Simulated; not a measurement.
# O6Ba2MoCo, r2SCAN: a self-consistent calculation at fixed positions

Program: an electronic-structure code (development build), plane waves with its own PAW datasets. The cell is disordered. It was generated, and needn't be a real material.

## Input

Lengths are in Å, energies in eV and positions fractional. Keys for the starting density, mixing and convergence are left out.

```yaml
crystal:
  lattice:
    - [5.671718, -0.898735, 0.215253]
    - [-0.298, 5.153467, -0.341952]
    - [0.263099, -0.66867, 5.209398]
  atoms:
    - { symbol: O, position: [0.691072, 0.934797, 0.349426] }
    - { symbol: O, position: [0.907004, 0.219235, 0.360011] }
    - { symbol: O, position: [0.510531, 0.632115, 0.247315] }
    - { symbol: O, position: [0.570312, 0.449461, 0.891609] }
    - { symbol: O, position: [0.090563, 0.428721, 0.177316] }
    - { symbol: O, position: [0.007663, 0.597069, 0.961349] }
    - { symbol: Ba, position: [0.292189, 0.018971, 0.208312] }
    - { symbol: Ba, position: [0.84148, 0.078394, 0.821246] }
    - { symbol: Mo, position: [0.225736, 0.566957, 0.57828] }
    - { symbol: Co, position: [0.654605, 0.4541, 0.498244] }
kpoints:
  mp_grid: { grid: [3, 4, 4], shift: [0.0, 0.5, 0.5] }
magnetization:
  spin_polarized: false
scf:
  occupations: { method: gaussian, width: 0.1397 }
  lower_state_search: "off"
hamiltonian:
  pseudopotentials: { kind: paw }
  xc: r2scan
basis:
  ecutwfc: 500
```

## Result

- Free energy: -25426.0328 eV per cell, -2542.6033 eV per atom (its zero depends on the PAW datasets)
- Energy extrapolated to zero smearing: -25425.9739 eV per cell
- Valence electrons: 87
- k-points at the start of the run: 24
- Spin: not polarised

Electrons near each atom are the smooth valence density's integral over a sphere (radii in Å: O 0.95, Ba 1.40, Mo 1.40, Co 1.39). The spheres may overlap, only waves up to 11 Å⁻¹ are summed, and the values aren't ionic charges.

| Atom | Electrons |
|---|---|
| O 1 | 5.54 |
| O 2 | 5.61 |
| O 3 | 5.51 |
| O 4 | 5.45 |
| O 5 | 5.53 |
| O 6 | 5.53 |
| Ba 7 | 7.48 |
| Ba 8 | 7.44 |
| Mo 9 | 12.36 |
| Co 10 | 16.51 |

Long-wave Fourier components of the smooth valence density, as the integral over the cell of the density times exp(-iG·r), in electrons:

| h k l | d, Å | Re | Im |
|---|---|---|---|
| 1 0 0 | 5.599 | -2.80 | 8.19 |
| 0 0 1 | 5.146 | -14.9 | -9.41 |
| 0 1 0 | 4.972 | -24.4 | -3.71 |
| 1 -1 0 | 4.151 | -2.48 | 5.99 |
| 0 1 -1 | 3.942 | 11.5 | 8.07 |
| 1 0 1 | 3.923 | 7.53 | -4.41 |
| 1 0 -1 | 3.668 | 10.0 | -8.95 |
| 1 -1 1 | 3.598 | 3.93 | -1.97 |
| 1 1 0 | 3.397 | 13.9 | -2.56 |
| 0 1 1 | 3.296 | 9.26 | -3.02 |
| 1 -1 -1 | 2.958 | -7.49 | -1.15 |
| 1 1 -1 | 2.946 | -1.46 | -4.06 |
| 2 0 0 | 2.800 | -3.83 | -16.1 |
| 1 1 1 | 2.736 | -21.9 | 10.9 |

This state isn't known to be the ground state. Spin polarisation was switched off, and a magnetic state may lie much lower.
